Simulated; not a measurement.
# Fe2Rb2S4, r2SCAN: a self-consistent calculation at fixed positions

Program: an electronic-structure code (development build), plane waves with its own PAW datasets. The cell is strained, with displaced atoms. It was generated, and needn't be a real material.

## Input

Lengths are in Å, energies in eV and positions fractional. Keys for the starting density, mixing and convergence are left out.

```yaml
crystal:
  lattice:
    - [3.602155, 5.838585, 0.008499]
    - [3.591108, -5.831781, -0.007404]
    - [2.028123, -0.004919, -5.014045]
  atoms:
    - { symbol: Fe, position: [0.005546, 0.999193, 0.752648] }
    - { symbol: Fe, position: [0.997925, 0.998463, 0.246142] }
    - { symbol: Rb, position: [0.353021, 0.645466, 0.747489] }
    - { symbol: Rb, position: [0.639665, 0.359747, 0.252481] }
    - { symbol: S, position: [0.314923, 0.110234, 0.899652] }
    - { symbol: S, position: [0.89577, 0.690134, 0.598284] }
    - { symbol: S, position: [0.685131, 0.887269, 0.099085] }
    - { symbol: S, position: [0.107177, 0.313897, 0.399572] }
kpoints:
  mp_grid: { grid: [3, 3, 4], shift: [0.5, 0.5, 0.5] }
magnetization:
  spin_polarized: false
scf:
  occupations: { method: fermi_dirac, width: 0.0165 }
  lower_state_search: "off"
hamiltonian:
  pseudopotentials: { kind: paw }
  xc: r2scan
basis:
  ecutwfc: 500
```

## Result

- Free energy: -19155.5879 eV per cell, -2394.4485 eV per atom (its zero depends on the PAW datasets)
- Energy extrapolated to zero smearing: -19155.5844 eV per cell
- Valence electrons: 74
- k-points at the start of the run: 18
- Spin: not polarised

Electrons near each atom are the smooth valence density's integral over a sphere (radii in Å: Fe 1.40, Rb 1.40, S 1.32). The spheres may overlap, only waves up to 11 Å⁻¹ are summed, and the values aren't ionic charges.

| Atom | Electrons |
|---|---|
| Fe 1 | 15.81 |
| Fe 2 | 15.80 |
| Rb 3 | 7.47 |
| Rb 4 | 7.47 |
| S 5 | 5.30 |
| S 6 | 5.30 |
| S 7 | 5.29 |
| S 8 | 5.27 |

Long-wave Fourier components of the smooth valence density, as its integral over the cell times exp(-iG·r), in electrons:

| h k l | d, Å | Re | Im |
|---|---|---|---|
| 1 -1 0 | 5.835 | 31.2 | -0.65 |
| 1 0 0 | 5.797 | 23.9 | -0.58 |
| 0 1 0 | 5.783 | 23.8 | 0.45 |
| 0 0 1 | 5.014 | 0.35 | -0.03 |
| 0 1 1 | 4.605 | -2.30 | 0.29 |
| 1 0 1 | 4.603 | 4.24 | 0.25 |
| 1 -1 -1 | 3.808 | 2.39 | 0.46 |
| 1 -1 1 | 3.798 | -1.07 | -0.43 |
| 1 1 1 | 3.433 | 0.67 | -0.07 |
| 2 -1 0 | 3.364 | 31.4 | -0.16 |
| 1 -2 0 | 3.356 | 31.5 | -0.34 |
| 1 1 0 | 3.334 | 22.7 | 0.06 |
| 1 0 -1 | 3.300 | -14.3 | -0.12 |
| 0 1 -1 | 3.294 | 14.5 | -0.21 |

This state isn't known to be the ground state.
